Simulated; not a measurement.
# Si2Bi2Ta2, r2SCAN: a self-consistent calculation at fixed positions

Program: an electronic-structure code (development build), plane waves with its own PAW datasets. The cell is a known structure type with other elements put in, at an estimated volume. It was generated, and needn't be a real material.

## Input

Lengths are in Å, energies in eV and positions fractional. Keys for the starting density, mixing and convergence are left out.

```yaml
crystal:
  lattice:
    - [3.68066, 0.0, 0.0]
    - [0.0, 3.68066, 0.0]
    - [0.0, 0.0, 8.264917]
  atoms:
    - { symbol: Si, position: [0.0, 0.0, 0.0] }
    - { symbol: Si, position: [0.5, 0.5, 0.0] }
    - { symbol: Bi, position: [0.5, 0.0, 0.609] }
    - { symbol: Bi, position: [0.0, 0.5, 0.391] }
    - { symbol: Ta, position: [0.5, 0.0, 0.256] }
    - { symbol: Ta, position: [0.0, 0.5, 0.744] }
kpoints:
  mp_grid: { grid: [5, 5, 2], shift: [0.0, 0.0, 0.5] }
magnetization:
  spin_polarized: false
scf:
  occupations: { method: fermi_dirac }
  lower_state_search: "off"
hamiltonian:
  pseudopotentials: { kind: paw }
  xc: r2scan
basis:
  ecutwfc: 500
```

## Result

- Free energy: -45988.1334 eV per cell, -7664.6889 eV per atom (its zero depends on the PAW datasets)
- Energy extrapolated to zero smearing: -45988.0989 eV per cell
- Valence electrons: 64
- k-points at the start of the run: 6
- Spin: not polarised

Electrons near each atom are the smooth valence density's integral over a sphere (radii in Å: Si 1.40, Bi 1.40, Ta 1.40). The spheres may overlap, only waves up to 11 Å⁻¹ are summed, and the values aren't ionic charges.

| Atom | Electrons |
|---|---|
| Si 1 | 3.45 |
| Si 2 | 3.45 |
| Bi 3 | 13.25 |
| Bi 4 | 13.25 |
| Ta 5 | 11.28 |
| Ta 6 | 11.28 |

Long-wave Fourier components of the smooth valence density, as its integral over the cell times exp(-iG·r), in electrons:

| h k l | d, Å | Re | Im |
|---|---|---|---|
| 0 0 1 | 8.265 | -15.1 | 0.00 |
| 0 0 2 | 4.133 | -9.43 | 0.00 |
| 0 1 1 | 3.362 | 0.00 | -3.68 |
| 0 1 -1 | 3.362 | 0.00 | 3.68 |
| 1 0 1 | 3.362 | 0.00 | 3.68 |
| 1 0 -1 | 3.362 | 0.00 | -3.68 |
| 0 0 3 | 2.755 | 9.49 | 0.00 |
| 0 1 2 | 2.748 | 0.00 | -13.2 |
| 0 1 -2 | 2.748 | 0.00 | 13.2 |
| 1 0 2 | 2.748 | 0.00 | 13.2 |
| 1 0 -2 | 2.748 | 0.00 | -13.2 |
| 1 1 0 | 2.603 | -23.0 | 0.00 |
| 1 -1 0 | 2.603 | -23.0 | 0.00 |
| 1 1 1 | 2.482 | 11.1 | 0.00 |

This state isn't known to be the ground state.
